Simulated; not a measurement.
# Ge4Se6, BLYP: a self-consistent calculation at fixed positions

Program: an electronic-structure code (development build), plane waves with its own PAW datasets. The cell is a crystal's, with a point defect. It was generated, and needn't be a real material.

## Input

Lengths are in Å, energies in eV and positions fractional. Keys for the starting density, mixing and convergence are left out.

```yaml
crystal:
  lattice:
    - [5.712811, 3.341196, 0.16522]
    - [-1.983347, 3.47816, 0.010728]
    - [-1.756829, 1.320149, 9.246669]
  atoms:
    - { symbol: Ge, position: [0.174328, 0.454952, 0.195492] }
    - { symbol: Se, position: [0.73111, 0.897589, 0.224373] }
    - { symbol: Se, position: [0.311415, 0.121416, 0.803796] }
    - { symbol: Se, position: [0.836464, 0.609539, 0.784439] }
    - { symbol: Ge, position: [0.114015, 0.689864, 0.66005] }
    - { symbol: Se, position: [0.643867, 0.148728, 0.666539] }
    - { symbol: Ge, position: [0.378293, 0.828126, 0.340998] }
    - { symbol: Ge, position: [0.892916, 0.356325, 0.29903] }
    - { symbol: Se, position: [0.017889, 0.981863, 0.001385] }
    - { symbol: Se, position: [0.494515, 0.448467, 0.010827] }
kpoints:
  mp_grid: { grid: [3, 5, 2], shift: [0.5, 0.5, 0.5] }
magnetization:
  spin_polarized: false
scf:
  occupations: { method: fermi_dirac }
  lower_state_search: "off"
hamiltonian:
  pseudopotentials: { kind: paw }
  xc: blyp
total_charge: -2
basis:
  ecutwfc: 420
```

## Result

- Free energy: -50079.5356 eV per cell, -5007.9536 eV per atom (its zero depends on the PAW datasets)
- Energy extrapolated to zero smearing: -50079.4499 eV per cell
- Valence electrons: 154
- k-points at the start of the run: 15
- Spin: not polarised

Electrons near each atom are the smooth valence density's integral over a sphere (radii in Å: Ge 1.40, Se 1.40). The spheres may overlap, only waves up to 11 Å⁻¹ are summed, and the values aren't ionic charges.

| Atom | Electrons |
|---|---|
| Ge 1 | 13.20 |
| Se 2 | 15.24 |
| Se 3 | 14.97 |
| Se 4 | 15.17 |
| Ge 5 | 12.99 |
| Se 6 | 15.03 |
| Ge 7 | 12.76 |
| Ge 8 | 13.36 |
| Se 9 | 15.03 |
| Se 10 | 14.96 |

Long-wave Fourier components of the smooth valence density, as its integral over the cell times exp(-iG·r), in electrons:

| h k l | d, Å | Re | Im |
|---|---|---|---|
| 0 0 1 | 9.260 | 19.8 | 1.03 |
| 1 0 0 | 6.604 | 7.35 | 2.18 |
| 1 0 -1 | 5.561 | 1.28 | -2.00 |
| 1 0 1 | 5.209 | 3.83 | -6.19 |
| 0 0 2 | 4.630 | -43.2 | -4.47 |
| 1 0 -2 | 3.921 | -13.5 | -6.52 |
| 0 1 1 | 3.917 | 1.92 | -1.53 |
| 0 1 0 | 3.909 | 1.17 | 2.33 |
| 1 0 2 | 3.674 | -2.75 | -14.9 |
| 1 1 0 | 3.402 | -4.80 | 12.2 |
| 1 -1 -1 | 3.374 | -6.18 | -7.56 |
| 0 1 2 | 3.367 | 1.20 | 0.47 |
| 1 1 1 | 3.364 | -3.95 | -0.49 |
| 0 1 -1 | 3.351 | -6.71 | -10.9 |

This state isn't known to be the ground state.
